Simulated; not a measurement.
# C2Yb2Sb2, PBE: a self-consistent calculation at fixed positions

Program: an electronic-structure code (development build), plane waves with its own PAW datasets. The cell is a known structure type with other elements put in, then strained and with its atoms displaced. It was generated, and needn't be a real material.

## Input

Lengths are in Å, energies in eV and positions fractional. Keys for the starting density, mixing and convergence are left out.

```yaml
crystal:
  lattice:
    - [4.15, -0.119391, 0.045689]
    - [-2.178395, 3.704008, 0.033595]
    - [0.076148, 0.108617, 7.436625]
  atoms:
    - { symbol: C, position: [0.327252, 0.654919, 0.047855] }
    - { symbol: C, position: [0.663425, 0.318818, 0.538847] }
    - { symbol: Yb, position: [0.999815, 0.982131, 0.244438] }
    - { symbol: Yb, position: [0.000933, 0.007019, 0.741633] }
    - { symbol: Sb, position: [0.33186, 0.675684, 0.473654] }
    - { symbol: Sb, position: [0.674612, 0.346978, 0.983506] }
kpoints:
  mp_grid: { grid: [5, 5, 3], shift: [0.0, 0.0, 0.0] }
magnetization:
  spin_polarized: false
scf:
  occupations: { method: fermi_dirac }
  lower_state_search: "off"
hamiltonian:
  pseudopotentials: { kind: paw }
  xc: pbe
basis:
  ecutwfc: 420
```

## Result

- Free energy: -41056.5731 eV per cell, -6842.7622 eV per atom (its zero depends on the PAW datasets)
- Energy extrapolated to zero smearing: -41056.4739 eV per cell
- Valence electrons: 86
- k-points at the start of the run: 38
- Spin: not polarised

Electrons near each atom are the smooth valence density's integral over a sphere (radii in Å: C 1.06, Yb 1.40, Sb 1.40). The spheres may overlap, only waves up to 11 Å⁻¹ are summed, and the values aren't ionic charges.

| Atom | Electrons |
|---|---|
| C 1 | 3.39 |
| C 2 | 3.39 |
| Yb 3 | 22.17 |
| Yb 4 | 22.12 |
| Sb 5 | 13.29 |
| Sb 6 | 13.27 |

Long-wave Fourier components of the smooth valence density, as its integral over the cell times exp(-iG·r), in electrons:

| h k l | d, Å | Re | Im |
|---|---|---|---|
| 0 0 1 | 7.433 | -0.34 | -1.05 |
| 0 0 2 | 3.716 | -11.9 | -0.63 |
| 1 -1 0 | 3.694 | 23.0 | -1.74 |
| 0 1 0 | 3.639 | 23.0 | 1.77 |
| 1 0 0 | 3.515 | 23.5 | 0.04 |
| 1 -1 1 | 3.314 | 1.49 | -11.7 |
| 0 1 1 | 3.309 | 4.29 | -11.5 |
| 1 -1 -1 | 3.302 | -0.05 | -12.6 |
| 0 1 -1 | 3.229 | -7.85 | -12.0 |
| 1 0 1 | 3.220 | -3.13 | 12.5 |
| 1 0 -1 | 3.137 | 3.33 | 11.6 |
| 0 1 2 | 2.641 | -40.3 | -4.65 |
| 1 -1 2 | 2.626 | -39.8 | -3.33 |
| 1 -1 -2 | 2.614 | -38.7 | 4.27 |

This state isn't known to be the ground state.
